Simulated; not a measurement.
# BaAg2Ge2, a composed functional: a self-consistent calculation at fixed positions

Program: an electronic-structure code (development build), plane waves with its own PAW datasets. The cell is a known structure type with other elements put in, at an estimated volume. It was generated, and needn't be a real material.

## Input

Lengths are in Å, energies in eV and positions fractional. Keys for the starting density, mixing and convergence are left out.

```yaml
crystal:
  lattice:
    - [0.0, 4.639973, 0.0]
    - [4.639973, 0.0, 0.0]
    - [2.319986, 2.319986, -5.474396]
  atoms:
    - { symbol: Ba, position: [0.0, 0.0, 0.0] }
    - { symbol: Ag, position: [0.75, 0.25, 0.5] }
    - { symbol: Ag, position: [0.25, 0.75, 0.5] }
    - { symbol: Ge, position: [0.376, 0.376, 0.248] }
    - { symbol: Ge, position: [0.624, 0.624, 0.752] }
kpoints:
  mp_grid: { grid: [3, 3, 2], shift: [0, 0, 0] }
magnetization:
  spin_polarized: false
scf:
  occupations: { method: fermi_dirac }
hamiltonian:
  pseudopotentials: { kind: paw }
  xc:
    exchange: pbe
    correlation: pbe
    exx: { coeff: 0.338, omega: 0.258 }
basis:
  ecutwfc: 420
```

## Result

The hybrid ran on the mesh above. Its free energy and density were then corrected to a 4×4×4 mesh, by adding the change that a PBE run showed between the two meshes.

- Free energy: -29739.8885 eV per cell, -5947.9777 eV per atom (its zero depends on the PAW datasets)
- Valence electrons: 76
- k-points at the start of the run: 8
- Spin: not polarised

Electrons near each atom are the smooth valence density's integral over a sphere (radii in Å: Ba 1.40, Ag 1.40, Ge 1.40). The spheres may overlap, only waves up to 11 Å⁻¹ are summed, and the values aren't ionic charges.

| Atom | Electrons |
|---|---|
| Ba 1 | 7.33 |
| Ag 2 | 18.16 |
| Ag 3 | 18.16 |
| Ge 4 | 12.87 |
| Ge 5 | 12.87 |

Long-wave Fourier components of the smooth valence density, as its integral over the cell times exp(-iG·r), in electrons:

| h k l | d, Å | Re | Im |
|---|---|---|---|
| 0 0 1 | 5.474 | -26.1 | 0.00 |
| 0 1 0 | 4.272 | -10.7 | 0.00 |
| 0 1 1 | 4.272 | -10.7 | 0.00 |
| 1 0 0 | 4.272 | -10.7 | 0.00 |
| 1 0 1 | 4.272 | -10.7 | 0.00 |
| 1 1 1 | 3.281 | -2.72 | 0.00 |
| 1 -1 0 | 3.281 | -2.72 | 0.00 |
| 0 1 2 | 2.869 | 16.1 | 0.00 |
| 0 1 -1 | 2.869 | 16.1 | 0.00 |
| 1 0 2 | 2.869 | 16.1 | 0.00 |
| 1 0 -1 | 2.869 | 16.1 | 0.00 |
| 1 1 0 | 2.814 | 27.3 | 0.00 |
| 1 -1 1 | 2.814 | 27.3 | 0.00 |
| 1 -1 -1 | 2.814 | 27.3 | 0.00 |

This state isn't known to be the ground state.
